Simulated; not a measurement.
# H2Hf, a composed functional: a self-consistent calculation at fixed positions

Program: an electronic-structure code (development build), plane waves with its own PAW datasets. The cell is strained, with displaced atoms. It was generated, and needn't be a real material.

## Input

Lengths are in Å, energies in eV and positions fractional. Keys for the starting density, mixing and convergence are left out.

```yaml
crystal:
  lattice:
    - [-1.732756, 1.746438, 2.150906]
    - [1.774738, -1.752924, 2.189561]
    - [1.693206, 1.713375, -2.156079]
  atoms:
    - { symbol: H, position: [0.791064, 0.304902, 0.594816] }
    - { symbol: H, position: [0.261, 0.646925, 0.496984] }
    - { symbol: Hf, position: [0.116172, 0.091519, 0.038559] }
kpoints:
  mp_grid: { grid: [7, 7, 7], shift: [0.0, 0.0, 0.5] }
magnetization:
  spin_polarized: false
scf:
  occupations: { method: cold, width: 0.0553 }
  lower_state_search: "off"
hamiltonian:
  pseudopotentials: { kind: paw }
  xc: { exchange: r2scan, correlation: pbe }
basis:
  ecutwfc: 500
```

## Result

- Free energy: -15763.2178 eV per cell, -5254.4059 eV per atom (its zero depends on the PAW datasets)
- Energy extrapolated to zero smearing: -15763.2177 eV per cell
- Valence electrons: 28
- k-points at the start of the run: 172
- Spin: not polarised

Electrons near each atom are the smooth valence density's integral over a sphere (radii in Å: H 0.66, Hf 1.40). The spheres may overlap, only waves up to 11 Å⁻¹ are summed, and the values aren't ionic charges.

| Atom | Electrons |
|---|---|
| H 1 | 0.77 |
| H 2 | 0.83 |
| Hf 3 | 24.29 |

Long-wave Fourier components of the smooth valence density, as its integral over the cell times exp(-iG·r), in electrons:

| h k l | d, Å | Re | Im |
|---|---|---|---|
| 0 1 0 | 2.735 | 13.0 | -8.95 |
| 0 1 -1 | 2.708 | 15.5 | -5.19 |
| 1 0 0 | 2.701 | 12.1 | -10.8 |
| 1 0 -1 | 2.683 | 14.4 | -7.45 |
| 1 -1 0 | 2.477 | 13.8 | -1.97 |
| 0 0 1 | 2.421 | 13.2 | -3.22 |
| 1 1 -1 | 2.170 | 5.48 | -12.0 |
| 1 -1 -1 | 1.733 | 10.6 | 0.80 |
| 1 -1 1 | 1.730 | 9.90 | -4.34 |
| 0 2 -1 | 1.645 | 6.21 | -6.95 |
| 1 1 0 | 1.625 | 3.03 | -8.79 |
| 2 0 -1 | 1.620 | 3.85 | -8.57 |
| 1 1 -2 | 1.607 | 6.72 | -6.20 |
| 1 -2 0 | 1.480 | 7.37 | 2.89 |

This state isn't known to be the ground state.
